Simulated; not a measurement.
# C4As2Sn4, r2SCAN: a self-consistent calculation at fixed positions

Program: an electronic-structure code (development build), plane waves with its own PAW datasets. The cell is a known structure type with other elements put in, at an estimated volume. It was generated, and needn't be a real material.

## Input

Lengths are in Å, energies in eV and positions fractional. Keys for the starting density, mixing and convergence are left out.

```yaml
crystal:
  lattice:
    - [0.0, 3.619913, 0.0]
    - [4.914632, -1.809956, 0.0]
    - [-0.043121, 1.809956, -10.329085]
  atoms:
    - { symbol: C, position: [0.9548, 0.7341, 0.8245] }
    - { symbol: C, position: [0.0452, 0.2659, 0.1755] }
    - { symbol: C, position: [0.8119, 0.2259, 0.6021] }
    - { symbol: C, position: [0.1881, 0.7741, 0.3979] }
    - { symbol: As, position: [0.3942, 0.7728, 0.9844] }
    - { symbol: As, position: [0.6058, 0.2272, 0.0156] }
    - { symbol: Sn, position: [0.2114, 0.1852, 0.7624] }
    - { symbol: Sn, position: [0.7886, 0.8148, 0.2376] }
    - { symbol: Sn, position: [0.5937, 0.779, 0.5916] }
    - { symbol: Sn, position: [0.4063, 0.221, 0.4084] }
kpoints:
  mp_grid: { grid: [5, 4, 2], shift: [0.5, 0.0, 0.5] }
magnetization:
  spin_polarized: false
scf:
  occupations: { method: fermi_dirac }
  lower_state_search: "off"
hamiltonian:
  pseudopotentials: { kind: paw }
  xc: r2scan
basis:
  ecutwfc: 500
```

## Result

- Free energy: -34873.6211 eV per cell, -3487.3621 eV per atom (its zero depends on the PAW datasets)
- Energy extrapolated to zero smearing: -34873.5361 eV per cell
- Valence electrons: 102
- k-points at the start of the run: 20
- Spin: not polarised

Electrons near each atom are the smooth valence density's integral over a sphere (radii in Å: C 1.06, As 1.40, Sn 1.40). The spheres may overlap, only waves up to 11 Å⁻¹ are summed, and the values aren't ionic charges.

| Atom | Electrons |
|---|---|
| C 1 | 3.27 |
| C 2 | 3.27 |
| C 3 | 3.47 |
| C 4 | 3.47 |
| As 5 | 14.01 |
| As 6 | 14.01 |
| Sn 7 | 12.16 |
| Sn 8 | 12.16 |
| Sn 9 | 12.15 |
| Sn 10 | 12.15 |

Long-wave Fourier components of the smooth valence density, as its integral over the cell times exp(-iG·r), in electrons:

| h k l | d, Å | Re | Im |
|---|---|---|---|
| 0 0 1 | 10.329 | 5.85 | 0.00 |
| 0 0 2 | 5.165 | 10.0 | 0.00 |
| 0 1 0 | 4.915 | 16.5 | 0.00 |
| 0 1 -1 | 4.445 | -3.97 | 0.00 |
| 0 1 1 | 4.431 | 3.79 | 0.00 |
| 0 1 -2 | 3.568 | -7.54 | 0.00 |
| 0 1 2 | 3.553 | 3.15 | 0.00 |
| 0 0 3 | 3.443 | 16.1 | 0.00 |
| 1 0 0 | 3.353 | -20.4 | 0.00 |
| 1 -1 1 | 3.353 | -20.4 | 0.00 |
| 1 0 1 | 3.351 | 5.34 | 0.00 |
| 1 -1 0 | 3.351 | 5.35 | 0.00 |
| 1 0 -1 | 3.048 | -11.8 | 0.00 |
| 1 -1 2 | 3.048 | -11.8 | 0.00 |

This state isn't known to be the ground state.
